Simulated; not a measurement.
# H, PBEsol: a self-consistent calculation at fixed positions

Program: an electronic-structure code (development build), plane waves with its own PAW datasets. The system is an isolated atom, molecule or cluster in a periodic box.

## Input

Lengths are in Å, energies in eV and positions fractional. Keys for the starting density, mixing and convergence are left out.

```yaml
crystal:
  lattice:
    - [10.482459, 0.0, 0.0]
    - [0.0, 10.482459, 0.0]
    - [0.0, 0.0, 10.482459]
  atoms:
    - { symbol: H, position: [0.5, 0.5, 0.5], spin: 1.0 }
kpoints:
  mp_grid: { grid: [1, 1, 1], shift: [0.0, 0.0, 0.0] }
magnetization:
  spin_polarized: true
scf:
  occupations: { method: fermi_dirac }
hamiltonian:
  pseudopotentials: { kind: paw }
  xc: pbesol
basis:
  ecutwfc: 420
```

## Result

- Free energy: -13.2969 eV per cell, -13.2969 eV per atom (its zero depends on the PAW datasets)
- Energy extrapolated to zero smearing: -13.2969 eV per cell
- Valence electrons: 1
- k-points at the start of the run: 1
- Spin: collinear
- Total spin moment of the cell: about 1.0 μB

Electrons near each atom are the smooth valence density's integral over a sphere (radii in Å: H 0.66). The spheres may overlap, only waves up to 11 Å⁻¹ are summed, and the values aren't ionic charges. The spin moments are the program's own, from other spheres that don't overlap.

| Atom | Electrons | Spin moment, μB |
|---|---|---|
| H 1 | 0.44 | 1.00 |

Long-wave Fourier components of the smooth valence density, as its integral over the cell times exp(-iG·r), in electrons:

| h k l | d, Å | Re | Im |
|---|---|---|---|
| 0 0 1 | 10.482 | -0.95 | 0.00 |
| 0 1 0 | 10.482 | -0.95 | 0.00 |
| 1 0 0 | 10.482 | -0.95 | 0.00 |
| 0 1 1 | 7.412 | 0.90 | 0.00 |
| 0 1 -1 | 7.412 | 0.90 | 0.00 |
| 1 0 1 | 7.412 | 0.90 | 0.00 |
| 1 0 -1 | 7.412 | 0.90 | 0.00 |
| 1 1 0 | 7.412 | 0.90 | 0.00 |
| 1 -1 0 | 7.412 | 0.90 | 0.00 |
| 1 1 1 | 6.052 | -0.85 | 0.00 |
| 1 1 -1 | 6.052 | -0.85 | 0.00 |
| 1 -1 1 | 6.052 | -0.85 | 0.00 |
| 1 -1 -1 | 6.052 | -0.85 | 0.00 |
| 0 0 2 | 5.241 | 0.81 | 0.00 |

This state isn't known to be the ground state.
